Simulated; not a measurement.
# CaF6Pd, HSE06: a self-consistent calculation at fixed positions

Program: an electronic-structure code (development build), plane waves with its own PAW datasets. The cell matches entry 1537399 of the Crystallography Open Database, at 0.972 times its volume per atom.

## Input

Lengths are in Å, energies in eV and positions fractional. Keys for the starting density, mixing and convergence are left out.

```yaml
crystal:
  lattice:
    - [2.5704, 4.452062, 0.0]
    - [-2.5704, 4.452062, 0.0]
    - [-2.5704, 1.484017, 4.817227]
  atoms:
    - { symbol: Ca, position: [0.5, 0.0, 0.5] }
    - { symbol: F, position: [0.249, 0.846, 0.79] }
    - { symbol: F, position: [0.905, 0.459, 0.79] }
    - { symbol: F, position: [0.636, 0.115, 0.79] }
    - { symbol: F, position: [0.751, 0.154, 0.21] }
    - { symbol: F, position: [0.095, 0.541, 0.21] }
    - { symbol: F, position: [0.364, 0.885, 0.21] }
    - { symbol: Pd, position: [0.0, 0.0, 0.0] }
kpoints:
  mp_grid: { grid: [3, 3, 2], shift: [0, 0, 0] }
magnetization:
  spin_polarized: false
scf:
  occupations: { method: fermi_dirac, width: 0.1456 }
hamiltonian:
  pseudopotentials: { kind: paw }
  xc: hse06
basis:
  ecutwfc: 420
```

## Result

The hybrid ran on the mesh above. Its free energy and density were then corrected to a 4×5×4 mesh, by adding the change that a PBE run showed between the two meshes.

- Free energy: -13643.3313 eV per cell, -1705.4164 eV per atom (its zero depends on the PAW datasets)
- Valence electrons: 70
- k-points at the start of the run: 10
- Spin: not polarised

Electrons near each atom are the smooth valence density's integral over a sphere (radii in Å: Ca 1.40, F 0.96, Pd 1.40). The spheres may overlap, only waves up to 11 Å⁻¹ are summed, and the values aren't ionic charges.

| Atom | Electrons |
|---|---|
| Ca 1 | 8.66 |
| F 2 | 6.78 |
| F 3 | 6.78 |
| F 4 | 6.78 |
| F 5 | 6.78 |
| F 6 | 6.78 |
| F 7 | 6.78 |
| Pd 8 | 18.46 |

Long-wave Fourier components of the smooth valence density, as its integral over the cell times exp(-iG·r), in electrons:

| h k l | d, Å | Re | Im |
|---|---|---|---|
| 0 0 1 | 4.817 | 16.7 | 0.00 |
| 1 1 0 | 4.255 | 8.94 | 0.00 |
| 0 1 1 | 4.255 | 8.94 | 0.00 |
| 1 0 0 | 4.255 | 8.94 | 0.00 |
| 0 1 0 | 3.790 | 23.8 | 0.00 |
| 1 0 -1 | 3.790 | 23.8 | 0.00 |
| 1 1 1 | 3.790 | 23.8 | 0.00 |
| 0 1 2 | 2.805 | 13.2 | 0.00 |
| 1 0 1 | 2.805 | 13.2 | 0.00 |
| 1 1 -1 | 2.805 | 13.2 | 0.00 |
| 1 2 1 | 2.570 | 0.55 | 0.00 |
| 2 1 0 | 2.570 | 0.55 | 0.00 |
| 1 -1 -1 | 2.570 | 0.55 | 0.00 |
| 0 1 -1 | 2.424 | 4.61 | 0.00 |

This state isn't known to be the ground state.
